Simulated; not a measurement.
# AgCs2F6, B3LYP: a self-consistent calculation at fixed positions

Program: an electronic-structure code (development build), plane waves with its own PAW datasets. The cell is a known structure type with other elements put in, at an estimated volume. It was generated, and needn't be a real material.

## Input

Lengths are in Å, energies in eV and positions fractional. Keys for the starting density, mixing and convergence are left out.

```yaml
crystal:
  lattice:
    - [0.0, 4.467119, 4.467119]
    - [4.467119, 0.0, 4.467119]
    - [4.467119, 4.467119, 0.0]
  atoms:
    - { symbol: Ag, position: [0.0, 0.0, 0.0] }
    - { symbol: Cs, position: [0.25, 0.25, 0.25] }
    - { symbol: Cs, position: [0.75, 0.75, 0.75] }
    - { symbol: F, position: [0.8, 0.2, 0.2] }
    - { symbol: F, position: [0.2, 0.8, 0.2] }
    - { symbol: F, position: [0.2, 0.8, 0.8] }
    - { symbol: F, position: [0.8, 0.2, 0.8] }
    - { symbol: F, position: [0.2, 0.2, 0.8] }
    - { symbol: F, position: [0.8, 0.8, 0.2] }
kpoints:
  mp_grid: { grid: [2, 2, 2], shift: [0, 0, 0] }
magnetization:
  spin_polarized: false
scf:
  occupations: { method: fermi_dirac }
hamiltonian:
  pseudopotentials: { kind: paw }
  xc: b3lyp
basis:
  ecutwfc: 420
```

## Result

The hybrid ran on the mesh above. Its free energy and density were then corrected to a 4×4×4 mesh, by adding the change that a BLYP run showed between the two meshes.

- Free energy: -23838.6922 eV per cell, -2648.7436 eV per atom (its zero depends on the PAW datasets)
- Valence electrons: 79
- k-points at the start of the run: 3
- Spin: not polarised

Electrons near each atom are the smooth valence density's integral over a sphere (radii in Å: Ag 1.40, Cs 1.40, F 0.96). The spheres may overlap, only waves up to 11 Å⁻¹ are summed, and the values aren't ionic charges.

| Atom | Electrons |
|---|---|
| Ag 1 | 20.74 |
| Cs 2 | 6.69 |
| Cs 3 | 6.69 |
| F 4 | 6.81 |
| F 5 | 6.81 |
| F 6 | 6.81 |
| F 7 | 6.81 |
| F 8 | 6.81 |
| F 9 | 6.81 |

Long-wave Fourier components of the smooth valence density, as its integral over the cell times exp(-iG·r), in electrons:

| h k l | d, Å | Re | Im |
|---|---|---|---|
| 0 0 1 | 5.158 | 28.0 | 0.00 |
| 0 1 0 | 5.158 | 28.0 | 0.00 |
| 1 0 0 | 5.158 | 28.0 | 0.00 |
| 1 1 1 | 5.158 | 28.0 | 0.00 |
| 0 1 1 | 4.467 | 19.8 | 0.00 |
| 1 0 1 | 4.467 | 19.8 | 0.00 |
| 1 1 0 | 4.467 | 19.8 | 0.00 |
| 0 1 -1 | 3.159 | 12.3 | 0.00 |
| 1 0 -1 | 3.159 | 12.3 | 0.00 |
| 1 1 2 | 3.159 | 12.3 | 0.00 |
| 1 2 1 | 3.159 | 12.3 | 0.00 |
| 1 -1 0 | 3.159 | 12.3 | 0.00 |
| 2 1 1 | 3.159 | 12.3 | 0.00 |
| 0 1 2 | 2.694 | 9.33 | 0.00 |

This state isn't known to be the ground state.
